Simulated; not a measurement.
# CsAg2Li4Sb, HSE06: a self-consistent calculation at fixed positions

Program: an electronic-structure code (development build), plane waves with its own PAW datasets. The cell is a known structure type with other elements put in, at an estimated volume. It was generated, and needn't be a real material.

## Input

Lengths are in Å, energies in eV and positions fractional. Keys for the starting density, mixing and convergence are left out.

```yaml
crystal:
  lattice:
    - [-3.284725, 3.284725, 4.025052]
    - [3.284725, -3.284725, 4.025052]
    - [3.284725, 3.284725, -4.025052]
  atoms:
    - { symbol: Cs, position: [0.0, 0.0, 0.0] }
    - { symbol: Ag, position: [0.75, 0.25, 0.5] }
    - { symbol: Ag, position: [0.25, 0.75, 0.5] }
    - { symbol: Li, position: [0.857, 0.459, 0.0] }
    - { symbol: Li, position: [0.541, 0.541, 0.398] }
    - { symbol: Li, position: [0.459, 0.857, 0.0] }
    - { symbol: Li, position: [0.143, 0.143, 0.602] }
    - { symbol: Sb, position: [0.5, 0.5, 0.0] }
kpoints:
  mp_grid: { grid: [2, 2, 3], shift: [0, 0, 0] }
magnetization:
  spin_polarized: false
scf:
  occupations: { method: fermi_dirac }
hamiltonian:
  pseudopotentials: { kind: paw }
  xc: hse06
basis:
  ecutwfc: 420
```

## Result

The hybrid ran on the mesh above. Its free energy and density were then corrected to a 4×4×4 mesh, by adding the change that a PBE run showed between the two meshes.

- Free energy: -28168.3950 eV per cell, -3521.0494 eV per atom (its zero depends on the PAW datasets)
- Valence electrons: 74
- k-points at the start of the run: 6
- Spin: not polarised

Electrons near each atom are the smooth valence density's integral over a sphere (radii in Å: Cs 1.40, Ag 1.40, Li 1.40, Sb 1.40). The spheres may overlap, only waves up to 11 Å⁻¹ are summed, and the values aren't ionic charges.

| Atom | Electrons |
|---|---|
| Cs 1 | 6.71 |
| Ag 2 | 18.11 |
| Ag 3 | 18.11 |
| Li 4 | 3.08 |
| Li 5 | 3.08 |
| Li 6 | 3.08 |
| Li 7 | 3.08 |
| Sb 8 | 13.41 |

Long-wave Fourier components of the smooth valence density, as its integral over the cell times exp(-iG·r), in electrons:

| h k l | d, Å | Re | Im |
|---|---|---|---|
| 0 1 0 | 5.090 | -8.28 | 0.00 |
| 0 1 -1 | 5.090 | -8.28 | 0.00 |
| 1 0 0 | 5.090 | -8.28 | 0.00 |
| 1 0 -1 | 5.090 | -8.28 | 0.00 |
| 0 0 1 | 4.645 | -13.7 | 0.00 |
| 1 -1 0 | 4.645 | -13.7 | 0.00 |
| 1 1 -1 | 4.025 | -17.8 | 0.00 |
| 1 -1 1 | 3.285 | 34.0 | 0.00 |
| 1 -1 -1 | 3.285 | 34.0 | 0.00 |
| 0 2 -1 | 3.042 | 37.3 | 6.00 |
| 1 1 0 | 3.042 | 37.3 | -6.00 |
| 1 1 -2 | 3.042 | 37.3 | -6.00 |
| 2 0 -1 | 3.042 | 37.3 | 6.00 |
| 0 1 1 | 2.760 | -4.74 | 3.30 |

This state isn't known to be the ground state.
